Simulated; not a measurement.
# Na2Cr2S4, a composed functional: a self-consistent calculation at fixed positions

Program: an electronic-structure code (development build), plane waves with its own PAW datasets. The cell is a slab in vacuum. It was generated, and needn't be a real material.

## Input

Lengths are in Å, energies in eV and positions fractional. Keys for the starting density, mixing and convergence are left out.

```yaml
crystal:
  lattice:
    - [3.760603, 0.0, 0.0]
    - [-1.882219, -3.041365, 0.0]
    - [0.0, 0.0, 28.61577515]
  atoms:
    - { symbol: Na, position: [0.684245, 0.411982, 0.36241984] }
    - { symbol: Na, position: [0.957528, 0.061653, 0.59079584] }
    - { symbol: Cr, position: [0.239465, 0.683134, 0.48064467] }
    - { symbol: Cr, position: [0.54352, 0.383439, 0.70296104] }
    - { symbol: S, position: [0.972012, 0.994977, 0.42435585] }
    - { symbol: S, position: [0.274623, 0.724096, 0.65729057] }
    - { symbol: S, position: [0.336233, 0.738527, 0.29703896] }
    - { symbol: S, position: [0.661742, 0.486414, 0.51974675] }
kpoints:
  mp_grid: { grid: [6, 6, 1], shift: [0.0, 0.5, 0.0] }
magnetization:
  spin_polarized: false
scf:
  occupations: { method: fermi_dirac }
  lower_state_search: "off"
hamiltonian:
  pseudopotentials: { kind: paw }
  xc: { exchange: r2scan, correlation: pbe }
efield:
  axis: 3
  dipole_correction: true
basis:
  ecutwfc: 500
```

## Result

- Free energy: -13364.4349 eV per cell, -1670.5544 eV per atom (its zero depends on the PAW datasets)
- Energy extrapolated to zero smearing: -13364.2609 eV per cell
- Valence electrons: 70
- k-points at the start of the run: 18
- Spin: not polarised

Electrons near each atom are the smooth valence density's integral over a sphere (radii in Å: Na 1.40, Cr 1.40, S 1.32). The spheres may overlap, only waves up to 11 Å⁻¹ are summed, and the values aren't ionic charges.

| Atom | Electrons |
|---|---|
| Na 1 | 8.38 |
| Na 2 | 8.28 |
| Cr 3 | 13.23 |
| Cr 4 | 12.91 |
| S 5 | 5.29 |
| S 6 | 5.40 |
| S 7 | 4.87 |
| S 8 | 5.51 |

Long-wave Fourier components of the smooth valence density, as the integral over the cell of the density times exp(-iG·r), in electrons:

| h k l | d, Å | Re | Im |
|---|---|---|---|
| 0 0 1 | 28.616 | -47.4 | 6.92 |
| 0 0 2 | 14.308 | 6.06 | -2.47 |
| 0 0 3 | 9.539 | 10.2 | -8.12 |
| 0 0 4 | 7.154 | 4.09 | 10.5 |
| 0 0 5 | 5.723 | -17.8 | -1.93 |
| 0 0 6 | 4.769 | 11.3 | -4.47 |
| 0 0 7 | 4.088 | 1.47 | -2.48 |
| 0 0 8 | 3.577 | -0.34 | 16.3 |
| 1 -1 0 | 3.200 | -0.31 | -7.06 |
| 1 0 0 | 3.198 | -5.33 | -1.36 |
| 1 -1 1 | 3.180 | 3.94 | 9.67 |
| 1 -1 -1 | 3.180 | -0.23 | -7.20 |
| 0 0 9 | 3.179 | -10.8 | -21.1 |
| 1 0 1 | 3.178 | -1.88 | -1.15 |

This state isn't known to be the ground state. Spin polarisation was switched off, and a magnetic state may lie much lower.
